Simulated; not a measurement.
# Ge2BaAl2, PBEsol: a self-consistent calculation at fixed positions

Program: an electronic-structure code (development build), plane waves with its own PAW datasets. The cell is strained, with displaced atoms. It was generated, and needn't be a real material.

## Input

Lengths are in Å, energies in eV and positions fractional. Keys for the starting density, mixing and convergence are left out.

```yaml
crystal:
  lattice:
    - [-0.052042, 4.101127, -0.029733]
    - [4.211031, -0.052042, -0.006109]
    - [2.089314, 2.072333, -6.602971]
  atoms:
    - { symbol: Ge, position: [0.317286, 0.3408, 0.239358] }
    - { symbol: Ge, position: [0.598541, 0.619763, 0.761216] }
    - { symbol: Ba, position: [0.993567, 0.991566, 0.999894] }
    - { symbol: Al, position: [0.801324, 0.283474, 0.473203] }
    - { symbol: Al, position: [0.243011, 0.769526, 0.471925] }
kpoints:
  mp_grid: { grid: [5, 5, 3], shift: [0.5, 0.5, 0.0] }
magnetization:
  spin_polarized: false
scf:
  occupations: { method: cold, width: 0.0549 }
  lower_state_search: "off"
hamiltonian:
  pseudopotentials: { kind: paw }
  xc: pbesol
basis:
  ecutwfc: 420
```

## Result

- Free energy: -15419.7801 eV per cell, -3083.9560 eV per atom (its zero depends on the PAW datasets)
- Energy extrapolated to zero smearing: -15419.7793 eV per cell
- Valence electrons: 44
- k-points at the start of the run: 38
- Spin: not polarised

Electrons near each atom are the smooth valence density's integral over a sphere (radii in Å: Ge 1.40, Ba 1.40, Al 1.40). The spheres may overlap, only waves up to 11 Å⁻¹ are summed, and the values aren't ionic charges.

| Atom | Electrons |
|---|---|
| Ge 1 | 13.22 |
| Ge 2 | 12.90 |
| Ba 3 | 7.41 |
| Al 4 | 2.11 |
| Al 5 | 2.05 |

Long-wave Fourier components of the smooth valence density, as its integral over the cell times exp(-iG·r), in electrons:

| h k l | d, Å | Re | Im |
|---|---|---|---|
| 0 0 1 | 6.585 | 5.25 | -0.72 |
| 0 1 1 | 4.014 | -12.7 | -1.93 |
| 0 1 0 | 4.006 | -9.12 | -1.50 |
| 1 0 1 | 3.931 | -12.8 | -4.51 |
| 1 0 0 | 3.898 | -8.07 | -3.55 |
| 0 0 2 | 3.292 | -15.0 | 0.52 |
| 0 1 2 | 3.043 | 13.7 | 1.49 |
| 0 1 -1 | 3.034 | 17.5 | 1.91 |
| 1 0 2 | 3.018 | 13.5 | 2.87 |
| 1 -1 0 | 2.975 | 21.5 | 2.66 |
| 1 0 -1 | 2.975 | 16.7 | 3.91 |
| 1 1 1 | 2.901 | 19.4 | 7.39 |
| 1 -1 1 | 2.719 | 4.70 | 0.22 |
| 1 -1 -1 | 2.703 | 4.31 | 0.07 |

This state isn't known to be the ground state.
